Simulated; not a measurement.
# Ag4Au4Eu4, PBE: a self-consistent calculation at fixed positions

Program: an electronic-structure code (development build), plane waves with its own PAW datasets. The cell is a known structure type with other elements put in, then strained and with its atoms displaced. It was generated, and needn't be a real material.

## Input

Lengths are in Å, energies in eV and positions fractional. Keys for the starting density, mixing and convergence are left out.

```yaml
crystal:
  lattice:
    - [7.522456, -0.010838, -0.03041]
    - [-0.006466, 4.542307, 0.028194]
    - [-0.035379, 0.054976, 8.809031]
  atoms:
    - { symbol: Ag, position: [0.109662, 0.251013, 0.062557] }
    - { symbol: Ag, position: [0.352549, 0.807918, 0.573692] }
    - { symbol: Ag, position: [0.665407, 0.263916, 0.441439] }
    - { symbol: Ag, position: [0.849786, 0.707615, 0.923697] }
    - { symbol: Au, position: [0.261176, 0.247099, 0.373404] }
    - { symbol: Au, position: [0.267109, 0.826174, 0.881897] }
    - { symbol: Au, position: [0.750593, 0.223733, 0.12864] }
    - { symbol: Au, position: [0.746148, 0.720449, 0.607722] }
    - { symbol: Eu, position: [0.02475, 0.224469, 0.649687] }
    - { symbol: Eu, position: [0.495409, 0.779093, 0.173094] }
    - { symbol: Eu, position: [0.536081, 0.308805, 0.799088] }
    - { symbol: Eu, position: [0.956956, 0.700025, 0.334675] }
kpoints:
  mp_grid: { grid: [3, 4, 2], shift: [0.0, 0.5, 0.0] }
magnetization:
  spin_polarized: false
scf:
  occupations: { method: fermi_dirac }
  lower_state_search: "off"
hamiltonian:
  pseudopotentials: { kind: paw }
  xc: pbe
basis:
  ecutwfc: 420
```

## Result

- Free energy: -118004.3410 eV per cell, -9833.6951 eV per atom (its zero depends on the PAW datasets)
- Energy extrapolated to zero smearing: -118002.5332 eV per cell
- Valence electrons: 220
- k-points at the start of the run: 12
- Spin: not polarised

Electrons near each atom are the smooth valence density's integral over a sphere (radii in Å: Ag 1.40, Au 1.40, Eu 1.40). The spheres may overlap, only waves up to 11 Å⁻¹ are summed, and the values aren't ionic charges.

| Atom | Electrons |
|---|---|
| Ag 1 | 17.99 |
| Ag 2 | 18.05 |
| Ag 3 | 18.12 |
| Ag 4 | 17.98 |
| Au 5 | 17.82 |
| Au 6 | 17.82 |
| Au 7 | 17.87 |
| Au 8 | 17.94 |
| Eu 9 | 14.71 |
| Eu 10 | 14.70 |
| Eu 11 | 14.69 |
| Eu 12 | 14.72 |

Long-wave Fourier components of the smooth valence density, as its integral over the cell times exp(-iG·r), in electrons:

| h k l | d, Å | Re | Im |
|---|---|---|---|
| 0 0 1 | 8.808 | -6.36 | 0.77 |
| 1 0 0 | 7.522 | 0.65 | 9.01 |
| 1 0 -1 | 5.743 | 8.47 | 2.44 |
| 1 0 1 | 5.698 | 15.3 | -4.79 |
| 0 1 0 | 4.542 | 2.79 | -3.11 |
| 0 0 2 | 4.404 | 17.2 | -3.99 |
| 0 1 1 | 4.058 | -20.2 | 3.00 |
| 0 1 -1 | 4.017 | 23.7 | 1.63 |
| 1 -1 0 | 3.893 | -4.41 | -11.5 |
| 1 1 0 | 3.883 | -5.94 | -23.9 |
| 1 0 -2 | 3.814 | -6.29 | 0.34 |
| 1 0 2 | 3.787 | 23.8 | 1.81 |
| 2 0 0 | 3.761 | -25.5 | 3.18 |
| 1 -1 -1 | 3.580 | -13.5 | 0.81 |

This state isn't known to be the ground state.
